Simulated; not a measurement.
# Co3S2P2, r2SCAN: a self-consistent calculation at fixed positions

Program: an electronic-structure code (development build), plane waves with its own PAW datasets. The cell is a known structure type with other elements put in, at an estimated volume. It was generated, and needn't be a real material.

## Input

Lengths are in Å, energies in eV and positions fractional. Keys for the starting density, mixing and convergence are left out.

```yaml
crystal:
  lattice:
    - [2.566175, 4.444741, 0.0]
    - [-2.566175, 4.444741, 0.0]
    - [0.0, -2.963157, 4.191984]
  atoms:
    - { symbol: Co, position: [0.0, 0.0, 0.5] }
    - { symbol: Co, position: [0.5, 0.0, 0.5] }
    - { symbol: Co, position: [0.0, 0.5, 0.5] }
    - { symbol: S, position: [0.283, 0.283, 0.849] }
    - { symbol: S, position: [0.717, 0.717, 0.151] }
    - { symbol: P, position: [0.5, 0.5, 0.5] }
    - { symbol: P, position: [0.0, 0.0, 0.0] }
kpoints:
  mp_grid: { grid: [4, 4, 4], shift: [0.0, 0.0, 0.0] }
magnetization:
  spin_polarized: false
scf:
  occupations: { method: fermi_dirac }
  lower_state_search: "off"
hamiltonian:
  pseudopotentials: { kind: paw }
  xc: r2scan
basis:
  ecutwfc: 500
```

## Result

- Free energy: -18724.1617 eV per cell, -2674.8802 eV per atom (its zero depends on the PAW datasets)
- Energy extrapolated to zero smearing: -18724.0795 eV per cell
- Valence electrons: 73
- k-points at the start of the run: 13
- Spin: not polarised

Electrons near each atom are the smooth valence density's integral over a sphere (radii in Å: Co 1.39, S 1.32, P 1.39). The spheres may overlap, only waves up to 11 Å⁻¹ are summed, and the values aren't ionic charges.

| Atom | Electrons |
|---|---|
| Co 1 | 17.40 |
| Co 2 | 17.40 |
| Co 3 | 17.40 |
| S 4 | 5.82 |
| S 5 | 5.82 |
| P 6 | 4.35 |
| P 7 | 4.34 |

Long-wave Fourier components of the smooth valence density, as its integral over the cell times exp(-iG·r), in electrons:

| h k l | d, Å | Re | Im |
|---|---|---|---|
| 0 0 1 | 4.192 | -38.7 | 0.00 |
| 0 1 0 | 4.191 | 12.8 | 0.00 |
| 1 0 0 | 4.191 | 12.8 | 0.00 |
| 1 1 -1 | 4.191 | 12.8 | 0.00 |
| 0 1 -1 | 3.630 | -15.1 | 0.00 |
| 1 0 -1 | 3.630 | -15.1 | 0.00 |
| 1 1 0 | 3.630 | -15.1 | 0.00 |
| 0 1 1 | 2.567 | -6.75 | 0.00 |
| 1 0 1 | 2.567 | -6.75 | 0.00 |
| 1 1 -2 | 2.567 | -6.75 | 0.00 |
| 1 -1 0 | 2.566 | -5.66 | 0.00 |
| 1 2 -1 | 2.566 | -5.66 | 0.00 |
| 2 1 -1 | 2.566 | -5.66 | 0.00 |
| 0 1 -2 | 2.189 | 8.25 | 0.00 |

This state isn't known to be the ground state.
